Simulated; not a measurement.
# YAs, PBE: a self-consistent calculation at fixed positions

Program: an electronic-structure code (development build), plane waves with its own PAW datasets. The cell is a known structure type with other elements put in, then strained and with its atoms displaced. It was generated, and needn't be a real material.

## Input

Lengths are in Å, energies in eV and positions fractional. Keys for the starting density, mixing and convergence are left out.

```yaml
crystal:
  lattice:
    - [-0.032975, 2.837662, 2.860766]
    - [2.829288, 0.00274, 2.825051]
    - [2.880602, 2.85326, -0.048573]
  atoms:
    - { symbol: "Y", position: [0.978962, 0.018268, 0.97852] }
    - { symbol: As, position: [0.454213, 0.511837, 0.467423] }
kpoints:
  mp_grid: { grid: [5, 6, 5], shift: [0.0, 0.5, 0.5] }
magnetization:
  spin_polarized: false
scf:
  occupations: { method: cold, width: 0.1008 }
  lower_state_search: "off"
hamiltonian:
  pseudopotentials: { kind: paw }
  xc: pbe
basis:
  ecutwfc: 420
```

## Result

- Free energy: -8707.8445 eV per cell, -4353.9222 eV per atom (its zero depends on the PAW datasets)
- Energy extrapolated to zero smearing: -8707.8445 eV per cell
- Valence electrons: 26
- k-points at the start of the run: 75
- Spin: not polarised

Electrons near each atom are the smooth valence density's integral over a sphere (radii in Å: Y 1.40, As 1.40). The spheres may overlap, only waves up to 11 Å⁻¹ are summed, and the values aren't ionic charges.

| Atom | Electrons |
|---|---|
| Y 1 | 8.91 |
| As 2 | 14.31 |

Long-wave Fourier components of the smooth valence density, as its integral over the cell times exp(-iG·r), in electrons:

| h k l | d, Å | Re | Im |
|---|---|---|---|
| 0 0 1 | 3.348 | -4.80 | -1.42 |
| 1 0 0 | 3.323 | -4.58 | -2.31 |
| 1 1 1 | 3.273 | -4.10 | -3.49 |
| 0 1 0 | 3.269 | -4.96 | 0.14 |
| 0 1 1 | 2.870 | 14.7 | 1.38 |
| 1 1 0 | 2.866 | 14.5 | 2.18 |
| 1 0 1 | 2.844 | 13.3 | 5.92 |
| 1 0 -1 | 2.059 | 10.3 | 0.60 |
| 1 1 2 | 2.027 | 8.65 | 5.03 |
| 0 1 -1 | 2.023 | 9.72 | -2.70 |
| 2 1 1 | 2.014 | 8.21 | 5.45 |
| 1 -1 0 | 2.014 | 9.48 | 3.24 |
| 1 2 1 | 1.999 | 9.53 | 2.50 |
| 0 1 2 | 1.747 | -3.68 | -1.68 |

This state isn't known to be the ground state.
